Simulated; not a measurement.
# Ir2LuSi2, ωPBEh: a self-consistent calculation at fixed positions

Program: an electronic-structure code (development build), plane waves with its own PAW datasets. The cell is a known structure type with other elements put in, then strained and with its atoms displaced. It was generated, and needn't be a real material.

## Input

Lengths are in Å, energies in eV and positions fractional. Keys for the starting density, mixing and convergence are left out.

```yaml
crystal:
  lattice:
    - [0.018525, 3.914232, 0.073422]
    - [4.095809, 0.018525, -0.021809]
    - [2.084074, 1.875795, -4.989591]
  atoms:
    - { symbol: Ir, position: [0.741657, 0.270525, 0.495661] }
    - { symbol: Ir, position: [0.244024, 0.740237, 0.487454] }
    - { symbol: Lu, position: [0.993762, 0.992658, 0.009071] }
    - { symbol: Si, position: [0.371953, 0.364989, 0.271385] }
    - { symbol: Si, position: [0.64295, 0.647321, 0.703149] }
kpoints:
  mp_grid: { grid: [3, 3, 2], shift: [0, 0, 0] }
magnetization:
  spin_polarized: false
scf:
  occupations: { method: fermi_dirac, width: 0.0193 }
hamiltonian:
  pseudopotentials: { kind: paw }
  xc: wpbeh
basis:
  ecutwfc: 420
```

## Result

The hybrid ran on the mesh above. Its free energy and density were then corrected to a 5×5×4 mesh, by adding the change that a PBE run showed between the two meshes.

- Free energy: -39853.2265 eV per cell, -7970.6453 eV per atom (its zero depends on the PAW datasets)
- Valence electrons: 67
- k-points at the start of the run: 10
- Spin: not polarised

Electrons near each atom are the smooth valence density's integral over a sphere (radii in Å: Ir 1.40, Lu 1.40, Si 1.40). The spheres may overlap, only waves up to 11 Å⁻¹ are summed, and the values aren't ionic charges.

| Atom | Electrons |
|---|---|
| Ir 1 | 16.65 |
| Ir 2 | 16.64 |
| Lu 3 | 22.79 |
| Si 4 | 4.48 |
| Si 5 | 4.52 |

Long-wave Fourier components of the smooth valence density, as its integral over the cell times exp(-iG·r), in electrons:

| h k l | d, Å | Re | Im |
|---|---|---|---|
| 0 0 1 | 5.013 | -7.50 | -2.78 |
| 0 1 1 | 3.806 | 20.0 | -0.25 |
| 0 1 0 | 3.777 | 14.6 | 1.06 |
| 1 0 0 | 3.691 | 16.6 | 0.85 |
| 1 0 1 | 3.600 | 16.5 | -0.45 |
| 1 1 1 | 2.842 | -0.45 | -0.77 |
| 1 -1 0 | 2.816 | -0.38 | -1.63 |
| 0 1 2 | 2.603 | 14.4 | -1.10 |
| 1 0 -1 | 2.588 | 17.2 | 1.34 |
| 0 1 -1 | 2.575 | 17.8 | 1.37 |
| 0 0 2 | 2.506 | 30.0 | -0.20 |
| 1 0 2 | 2.496 | 16.8 | -0.93 |
| 1 1 0 | 2.493 | 30.9 | 1.50 |
| 1 -1 -1 | 2.491 | 30.9 | 1.22 |

This state isn't known to be the ground state.
